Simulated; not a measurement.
# Au2, a composed functional: a self-consistent calculation at fixed positions

Program: an electronic-structure code (development build), plane waves with its own PAW datasets. The system is an isolated atom, molecule or cluster in a periodic box.

## Input

Lengths are in Å, energies in eV and positions fractional. Keys for the starting density, mixing and convergence are left out.

```yaml
crystal:
  lattice:
    - [12.452235, 0.0, 0.0]
    - [0.0, 11.045511, 0.0]
    - [0.0, 0.0, 13.329687]
  atoms:
    - { symbol: Au, position: [0.578925, 0.179099, 0.589355] }
    - { symbol: Au, position: [0.541495, 0.350401, 0.371281] }
kpoints:
  mp_grid: { grid: [1, 1, 1], shift: [0.0, 0.0, 0.0] }
magnetization:
  spin_polarized: false
scf:
  occupations: { method: fermi_dirac }
  lower_state_search: "off"
hamiltonian:
  pseudopotentials: { kind: paw }
  xc: { exchange: r2scan, correlation: pbe }
basis:
  ecutwfc: 500
```

## Result

- Free energy: -26316.8278 eV per cell, -13158.4139 eV per atom (its zero depends on the PAW datasets)
- Energy extrapolated to zero smearing: -26316.8241 eV per cell
- Valence electrons: 38
- k-points at the start of the run: 1
- Spin: not polarised

Electrons near each atom are the smooth valence density's integral over a sphere (radii in Å: Au 1.40). The spheres may overlap, only waves up to 11 Å⁻¹ are summed, and the values aren't ionic charges.

| Atom | Electrons |
|---|---|
| Au 1 | 17.57 |
| Au 2 | 17.57 |

Long-wave Fourier components of the smooth valence density, as its integral over the cell times exp(-iG·r), in electrons:

| h k l | d, Å | Re | Im |
|---|---|---|---|
| 0 0 1 | 13.330 | -28.5 | -3.54 |
| 1 0 0 | 12.452 | -34.0 | 13.5 |
| 0 1 0 | 11.046 | -2.91 | -31.3 |
| 1 0 1 | 9.100 | 24.2 | -6.30 |
| 1 0 -1 | 9.100 | 26.6 | -14.6 |
| 0 1 1 | 8.505 | -1.09 | 35.2 |
| 0 1 -1 | 8.505 | 2.65 | 12.0 |
| 1 1 0 | 8.263 | 14.7 | 28.8 |
| 1 -1 0 | 8.263 | -7.93 | -27.0 |
| 1 1 1 | 7.023 | -11.3 | -31.3 |
| 1 1 -1 | 7.023 | -8.76 | -13.0 |
| 1 -1 1 | 7.023 | 1.30 | 7.97 |
| 1 -1 -1 | 7.023 | 13.7 | 31.7 |
| 0 0 2 | 6.665 | 6.79 | 1.72 |

This state isn't known to be the ground state.
